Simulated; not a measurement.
# Cr2O2Br2, PBE +U with spin-orbit coupling: a self-consistent calculation at fixed positions

Program: an electronic-structure code (development build), plane waves with its own PAW datasets. The cell matches entry 1534386 of the Crystallography Open Database, at 1.015 times its volume per atom.

## Input

Lengths are in Å, energies in eV and positions fractional. Keys for the starting density, mixing and convergence are left out.

```yaml
crystal:
  lattice:
    - [3.88167718, 0.0, 0.0]
    - [0.0, 3.24762636, 0.0]
    - [0.0, 0.0, 8.40041967]
  atoms:
    - { symbol: Cr, position: [0.25, 0.25, 0.102], spin: 3, spin_axis: [1.0, 0.0, 0.0] }
    - { symbol: Cr, position: [0.75, 0.75, 0.898], spin: 3, spin_axis: [1.0, 0.0, 0.0] }
    - { symbol: O, position: [0.25, 0.75, 0.965] }
    - { symbol: O, position: [0.75, 0.25, 0.035] }
    - { symbol: Br, position: [0.25, 0.75, 0.32] }
    - { symbol: Br, position: [0.75, 0.25, 0.68] }
kpoints:
  mp_grid: { grid: [5, 6, 2], shift: [0.5, 0.0, 0.0] }
magnetization:
  noncollinear: true
  spin_orbit: true
scf:
  occupations: { method: fermi_dirac }
hamiltonian:
  pseudopotentials: { kind: paw_fr }
  xc: pbe
  hubbard:
    projectors: all-electron-ortho-atomic
    sites: [{ species: Cr, l: d, u: 4.35, j: 0.94 }]
basis:
  ecutwfc: 420
```

## Result

- Free energy: -13457.6691 eV per cell, -2242.9449 eV per atom (its zero depends on the PAW datasets)
- Energy extrapolated to zero smearing: -13457.6691 eV per cell
- Valence electrons: 54
- k-points at the start of the run: 24
- Spin: spinor wavefunctions
- Total spin moment of the cell: about (6.0, 0.0, 0.0) μB

Electrons near each atom are the smooth valence density's integral over a sphere (radii in Å: Cr 1.40, O 0.95, Br 1.40). The spheres may overlap, only waves up to 11 Å⁻¹ are summed, and the values aren't ionic charges. The spin moments are the program's own, under a smooth weight round each atom that overlaps its neighbours', so an atom can show some of a neighbour's spin and they needn't add up to the total.

| Atom | Electrons | Spin moment (x, y, z), μB |
|---|---|---|
| Cr 1 | 13.75 | 2.60, 0.00, 0.00 |
| Cr 2 | 13.75 | 2.60, 0.00, 0.00 |
| O 3 | 5.77 | 0.47, 0.00, 0.00 |
| O 4 | 5.77 | 0.47, 0.00, 0.00 |
| Br 5 | 6.19 | 0.04, 0.00, 0.00 |
| Br 6 | 6.19 | 0.04, 0.00, 0.00 |

Eigenvalues of the Hubbard occupation matrices (spin and orbital together):

- Cr 1 3d: 0.07 0.08 0.08 0.24 0.29 0.31 0.35 0.98 0.99 0.99
- Cr 2 3d: 0.07 0.08 0.08 0.24 0.29 0.31 0.35 0.98 0.99 0.99

Long-wave Fourier components of the smooth valence density, as its integral over the cell times exp(-iG·r), in electrons:

| h k l | d, Å | Re | Im |
|---|---|---|---|
| 0 0 1 | 8.400 | 26.9 | 0.00 |
| 0 0 2 | 4.200 | 9.87 | 0.00 |
| 1 0 1 | 3.524 | -16.6 | 0.00 |
| 1 0 -1 | 3.524 | 16.6 | 0.00 |
| 0 1 1 | 3.029 | -7.77 | 0.00 |
| 0 1 -1 | 3.029 | 7.77 | 0.00 |
| 1 0 2 | 2.851 | -9.65 | 0.00 |
| 1 0 -2 | 2.851 | 9.65 | 0.00 |
| 0 0 3 | 2.800 | 5.51 | 0.00 |
| 0 1 2 | 2.569 | -22.5 | 0.00 |
| 0 1 -2 | 2.569 | 22.5 | 0.00 |
| 1 1 0 | 2.491 | -4.72 | 0.00 |
| 1 -1 0 | 2.491 | 4.72 | 0.00 |
| 1 1 1 | 2.388 | -6.62 | 0.00 |

This state isn't known to be the ground state.
